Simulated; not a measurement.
# Fe4C4O12, PBE +U: a self-consistent calculation at fixed positions

Program: an electronic-structure code (development build), plane waves with its own PAW datasets. The cell matches entry 2104746 of the Crystallography Open Database, at 0.969 times its volume per atom.

## Input

Lengths are in Å, energies in eV and positions fractional. Keys for the starting density, mixing and convergence are left out.

```yaml
crystal:
  lattice:
    - [0.0, 2.67728219, 10.14737247]
    - [4.63718574, 0.0, 0.0]
    - [0.0, -2.67728219, 5.07368623]
  atoms:
    - { symbol: Fe, position: [0.0, 0.0, 0.0] }
    - { symbol: Fe, position: [0.5, 0.5, 0.0] }
    - { symbol: Fe, position: [0.0, 0.5, 0.5] }
    - { symbol: Fe, position: [0.5, 0.0, 0.5] }
    - { symbol: C, position: [0.25, 0.0, 0.25] }
    - { symbol: C, position: [0.75, 0.5, 0.25] }
    - { symbol: C, position: [0.25, 0.5, 0.75] }
    - { symbol: C, position: [0.75, 0.0, 0.75] }
    - { symbol: O, position: [0.25, 0.27427, 0.25] }
    - { symbol: O, position: [0.75, 0.77427, 0.25] }
    - { symbol: O, position: [0.387135, 0.862865, 0.97573] }
    - { symbol: O, position: [0.887135, 0.362865, 0.97573] }
    - { symbol: O, position: [0.112865, 0.862865, 0.52427] }
    - { symbol: O, position: [0.612865, 0.362865, 0.52427] }
    - { symbol: O, position: [0.25, 0.22573, 0.75] }
    - { symbol: O, position: [0.75, 0.72573, 0.75] }
    - { symbol: O, position: [0.112865, 0.637135, 0.02427] }
    - { symbol: O, position: [0.612865, 0.137135, 0.02427] }
    - { symbol: O, position: [0.387135, 0.637135, 0.47573] }
    - { symbol: O, position: [0.887135, 0.137135, 0.47573] }
kpoints:
  mp_grid: { grid: [3, 4, 5], shift: [0.0, 0.0, 0.0] }
magnetization:
  spin_polarized: true
scf:
  occupations: { method: fermi_dirac }
hamiltonian:
  pseudopotentials: { kind: paw }
  xc: pbe
  hubbard:
    projectors: all-electron-ortho-atomic
    sites: [{ species: Fe, l: d, u_eff: 2.02 }]
basis:
  ecutwfc: 420
```

## Result

- Free energy: -25726.9148 eV per cell, -1286.3457 eV per atom (its zero depends on the PAW datasets)
- Energy extrapolated to zero smearing: -25726.9147 eV per cell
- Valence electrons: 152
- k-points at the start of the run: 31 (the crystal's symmetry wasn't imposed)
- Spin: collinear
- Total spin moment of the cell: about 0.0 μB

Electrons near each atom are the smooth valence density's integral over a sphere (radii in Å: Fe 1.40, C 1.06, O 0.95). The spheres may overlap, only waves up to 11 Å⁻¹ are summed, and the values aren't ionic charges. The spin moments are the program's own, from other spheres that don't overlap.

| Atom | Electrons | Spin moment, μB |
|---|---|---|
| Fe 1 | 15.38 | -3.41 |
| Fe 2 | 15.38 | -3.41 |
| Fe 3 | 15.38 | 3.41 |
| Fe 4 | 15.38 | 3.41 |
| C 5 | 6.13 | 0.00 |
| C 6 | 6.13 | 0.00 |
| C 7 | 6.13 | 0.00 |
| C 8 | 6.13 | 0.00 |
| O 9 | 6.02 | 0.00 |
| O 10 | 6.02 | 0.00 |
| O 11 | 6.02 | 0.00 |
| O 12 | 6.02 | 0.00 |
| O 13 | 6.02 | 0.00 |
| O 14 | 6.02 | 0.00 |
| O 15 | 6.02 | 0.00 |
| O 16 | 6.02 | 0.00 |
| O 17 | 6.02 | 0.00 |
| O 18 | 6.02 | 0.00 |
| O 19 | 6.02 | 0.00 |
| O 20 | 6.02 | 0.00 |

Long-wave Fourier components of the smooth valence density, as its integral over the cell times exp(-iG·r), in electrons:

| h k l | d, Å | Re | Im |
|---|---|---|---|
| 1 1 0 | 3.883 | 0.06 | 0.00 |
| 1 -1 0 | 3.883 | -0.06 | 0.00 |
| 2 0 0 | 3.552 | 25.9 | 0.00 |
| 1 1 1 | 3.552 | 26.1 | 0.00 |
| 1 -1 1 | 3.552 | 26.1 | 0.00 |
| 2 0 2 | 2.762 | 62.2 | 0.00 |
| 3 1 1 | 2.762 | 62.2 | 0.00 |
| 3 -1 1 | 2.762 | 62.2 | 0.00 |
| 4 0 2 | 2.537 | -13.0 | 0.00 |
| 3 1 2 | 2.426 | 0.35 | 0.00 |
| 3 -1 2 | 2.426 | -0.35 | 0.00 |
| 1 1 -1 | 2.319 | 25.5 | 0.00 |
| 1 -1 -1 | 2.319 | 25.5 | 0.00 |
| 0 2 0 | 2.319 | 25.7 | 0.00 |

This state isn't known to be the ground state.
